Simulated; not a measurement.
# Sc2Al2O2Sb2, PBE: a self-consistent calculation at fixed positions

Program: an electronic-structure code (development build), plane waves with its own PAW datasets. The cell is a known structure type with other elements put in, at an estimated volume. It was generated, and needn't be a real material.

## Input

Lengths are in Å, energies in eV and positions fractional. Keys for the starting density, mixing and convergence are left out.

```yaml
crystal:
  lattice:
    - [1.863096, 3.226969, 0.0]
    - [-1.863096, 3.226969, 0.0]
    - [0.0, -2.151313, 11.474587]
  atoms:
    - { symbol: Sc, position: [0.0, 0.0, 0.0] }
    - { symbol: Sc, position: [0.5, 0.5, 0.5] }
    - { symbol: Al, position: [0.73919, 0.73919, 0.21757] }
    - { symbol: Al, position: [0.26081, 0.26081, 0.78243] }
    - { symbol: O, position: [0.19972, 0.19972, 0.59916] }
    - { symbol: O, position: [0.80028, 0.80028, 0.40084] }
    - { symbol: Sb, position: [0.61816, 0.61816, 0.85448] }
    - { symbol: Sb, position: [0.38184, 0.38184, 0.14552] }
kpoints:
  mp_grid: { grid: [6, 6, 2], shift: [0.5, 0.5, 0.5] }
magnetization:
  spin_polarized: false
scf:
  occupations: { method: fermi_dirac, width: 0.129 }
  lower_state_search: "off"
hamiltonian:
  pseudopotentials: { kind: paw }
  xc: pbe
basis:
  ecutwfc: 420
```

## Result

- Free energy: -19450.3532 eV per cell, -2431.2941 eV per atom (its zero depends on the PAW datasets)
- Energy extrapolated to zero smearing: -19450.2711 eV per cell
- Valence electrons: 70
- k-points at the start of the run: 21
- Spin: not polarised

Electrons near each atom are the smooth valence density's integral over a sphere (radii in Å: Sc 1.40, Al 1.40, O 0.95, Sb 1.40). The spheres may overlap, only waves up to 11 Å⁻¹ are summed, and the values aren't ionic charges.

| Atom | Electrons |
|---|---|
| Sc 1 | 9.99 |
| Sc 2 | 9.16 |
| Al 3 | 2.84 |
| Al 4 | 2.84 |
| O 5 | 5.56 |
| O 6 | 5.56 |
| Sb 7 | 13.92 |
| Sb 8 | 13.92 |

Long-wave Fourier components of the smooth valence density, as its integral over the cell times exp(-iG·r), in electrons:

| h k l | d, Å | Re | Im |
|---|---|---|---|
| 0 0 1 | 11.475 | 9.11 | 0.00 |
| 0 0 2 | 5.737 | 11.9 | 0.00 |
| 0 0 3 | 3.825 | -17.7 | 0.00 |
| 0 1 0 | 3.213 | -10.9 | 0.00 |
| 1 0 0 | 3.213 | -10.9 | 0.00 |
| 1 1 -1 | 3.213 | -10.9 | 0.00 |
| 0 1 -1 | 3.172 | 5.98 | 0.00 |
| 1 0 -1 | 3.172 | 5.98 | 0.00 |
| 1 1 0 | 3.172 | 5.99 | 0.00 |
| 0 1 1 | 3.022 | -1.38 | 0.00 |
| 1 0 1 | 3.022 | -1.38 | 0.00 |
| 1 1 -2 | 3.022 | -1.39 | 0.00 |
| 0 1 -2 | 2.922 | 23.4 | 0.00 |
| 1 0 -2 | 2.922 | 23.4 | 0.00 |

This state isn't known to be the ground state.
